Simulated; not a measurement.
# P4C2Si2, a composed functional: a self-consistent calculation at fixed positions

Program: an electronic-structure code (development build), plane waves with its own PAW datasets. The cell is a known structure type with other elements put in, at an estimated volume, with no exact symmetry. It was generated, and needn't be a real material.

## Input

Lengths are in Å, energies in eV and positions fractional. Keys for the starting density, mixing and convergence are left out.

```yaml
crystal:
  lattice:
    - [0.0685459, 5.64907797, -0.05058652]
    - [5.63255096, 0.0685459, -0.00821798]
    - [2.85779834, 2.90344335, -5.03386527]
  atoms:
    - { symbol: P, position: [0.436894, 0.42036, 0.659666] }
    - { symbol: P, position: [0.642026, 0.083402, 0.243165] }
    - { symbol: P, position: [0.870264, 0.907794, 0.737044] }
    - { symbol: P, position: [0.178981, 0.598555, 0.25689] }
    - { symbol: C, position: [0.535416, 0.526689, 0.963646] }
    - { symbol: C, position: [0.264937, 0.749948, 0.488563] }
    - { symbol: Si, position: [0.989388, 0.991836, 0.99098] }
    - { symbol: Si, position: [0.788177, 0.234762, 0.509304] }
kpoints:
  mp_grid: { grid: [4, 4, 4], shift: [0.5, 0.5, 0.0] }
magnetization:
  spin_polarized: false
scf:
  occupations: { method: gaussian, width: 0.0104 }
  lower_state_search: "off"
hamiltonian:
  pseudopotentials: { kind: paw }
  xc: { exchange: { rpbe: 0.32, pbe: 0.68 }, correlation: lyp }
basis:
  ecutwfc: 420
```

## Result

- Free energy: -4799.2322 eV per cell, -599.9040 eV per atom (its zero depends on the PAW datasets)
- Energy extrapolated to zero smearing: -4799.2321 eV per cell
- Valence electrons: 36
- k-points at the start of the run: 32
- Spin: not polarised

Electrons near each atom are the smooth valence density's integral over a sphere (radii in Å: P 1.39, C 1.06, Si 1.40). The spheres may overlap, only waves up to 11 Å⁻¹ are summed, and the values aren't ionic charges.

| Atom | Electrons |
|---|---|
| P 1 | 4.36 |
| P 2 | 4.44 |
| P 3 | 4.79 |
| P 4 | 4.32 |
| C 5 | 3.19 |
| C 6 | 3.30 |
| Si 7 | 3.40 |
| Si 8 | 3.77 |

Long-wave Fourier components of the smooth valence density, as its integral over the cell times exp(-iG·r), in electrons:

| h k l | d, Å | Re | Im |
|---|---|---|---|
| 0 0 1 | 5.004 | -2.19 | 0.31 |
| 1 0 1 | 4.956 | -1.95 | 2.28 |
| 0 1 1 | 4.913 | 0.70 | -0.07 |
| 0 1 0 | 4.902 | -0.43 | 1.90 |
| 1 0 0 | 4.881 | -1.91 | 0.82 |
| 1 1 1 | 4.037 | -0.17 | 0.88 |
| 1 -1 0 | 3.940 | 0.56 | 3.38 |
| 1 1 2 | 3.164 | 7.94 | -7.31 |
| 1 1 0 | 3.120 | 8.49 | 6.09 |
| 1 -1 1 | 3.112 | 6.92 | 6.83 |
| 1 -1 -1 | 3.080 | 4.30 | -7.98 |
| 1 0 2 | 2.895 | -1.01 | -1.06 |
| 0 1 2 | 2.873 | -2.96 | 0.78 |
| 0 1 -1 | 2.867 | -0.55 | -0.25 |

This state isn't known to be the ground state.
